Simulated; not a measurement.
# Co2, PBE: a self-consistent calculation at fixed positions

Program: an electronic-structure code (development build), plane waves with its own PAW datasets. The cell is a known structure type with other elements put in, at an estimated volume. It was generated, and needn't be a real material.

## Input

Lengths are in Å, energies in eV and positions fractional. Keys for the starting density, mixing and convergence are left out.

```yaml
crystal:
  lattice:
    - [3.43773256, 1.56494377, 1.93884131]
    - [1.71729774, 3.33971554, 1.9474943]
    - [1.59540457, 1.63712172, 3.77983979]
  atoms:
    - { symbol: Co, position: [0.990371609, 0.015533795, 0.999665895], spin: 2.12, spin_axis: [0.93583, 0.21132, 0.28209] }
    - { symbol: Co, position: [0.460671335, 0.510317254, 0.523036026], spin: 2.12, spin_axis: [-0.69423, 0.51689, -0.50086] }
kpoints:
  mp_grid: { grid: [8, 8, 8], shift: [0.5, 0.5, 0.0] }
magnetization:
  noncollinear: true
  spin_orbit: false
scf:
  occupations: { method: fermi_dirac }
hamiltonian:
  pseudopotentials: { kind: paw }
  xc: pbe
basis:
  ecutwfc: 420
```

## Result

The moments were held by a constraint that the input above leaves out: spin_locking {"lock_directions": true}.

- Free energy: -10251.8685 eV per cell, -5125.9343 eV per atom (its zero depends on the PAW datasets)
- Energy extrapolated to zero smearing: -10251.7967 eV per cell
- Valence electrons: 34
- k-points at the start of the run: 256
- Spin: spinor wavefunctions
- Total spin moment of the cell: about (0.3, 0.8, -0.2) μB

Electrons near each atom are the smooth valence density's integral over a sphere (radii in Å: Co 1.39). The spheres may overlap, only waves up to 11 Å⁻¹ are summed, and the values aren't ionic charges. The spin moments are the program's own, under a smooth weight round each atom that overlaps its neighbours', so an atom can show some of a neighbour's spin and they needn't add up to the total.

| Atom | Electrons | Spin moment (x, y, z), μB |
|---|---|---|
| Co 1 | 17.03 | 1.09, 0.25, 0.33 |
| Co 2 | 17.03 | -0.81, 0.60, -0.58 |

Long-wave Fourier components of the smooth valence density, as its integral over the cell times exp(-iG·r), in electrons:

| h k l | d, Å | Re | Im |
|---|---|---|---|
| 1 1 1 | 4.031 | 0.00 | -1.03 |
| 0 0 1 | 2.222 | 0.11 | 1.52 |
| 1 0 0 | 2.154 | 0.29 | -1.87 |
| 0 1 1 | 2.096 | 19.5 | -3.00 |
| 0 1 0 | 2.073 | -0.03 | -0.33 |
| 1 1 0 | 2.039 | 19.2 | 1.39 |
| 1 0 1 | 2.023 | 19.1 | 1.58 |
| 2 2 2 | 2.015 | 19.1 | 0.05 |
| 1 1 2 | 1.864 | 17.8 | -1.25 |
| 2 1 1 | 1.750 | 16.5 | 2.57 |
| 1 2 1 | 1.704 | 16.3 | -1.30 |
| 1 2 2 | 1.660 | 0.05 | 0.31 |
| 2 1 2 | 1.625 | 0.07 | -0.88 |
| 2 2 1 | 1.578 | 0.16 | -2.17 |
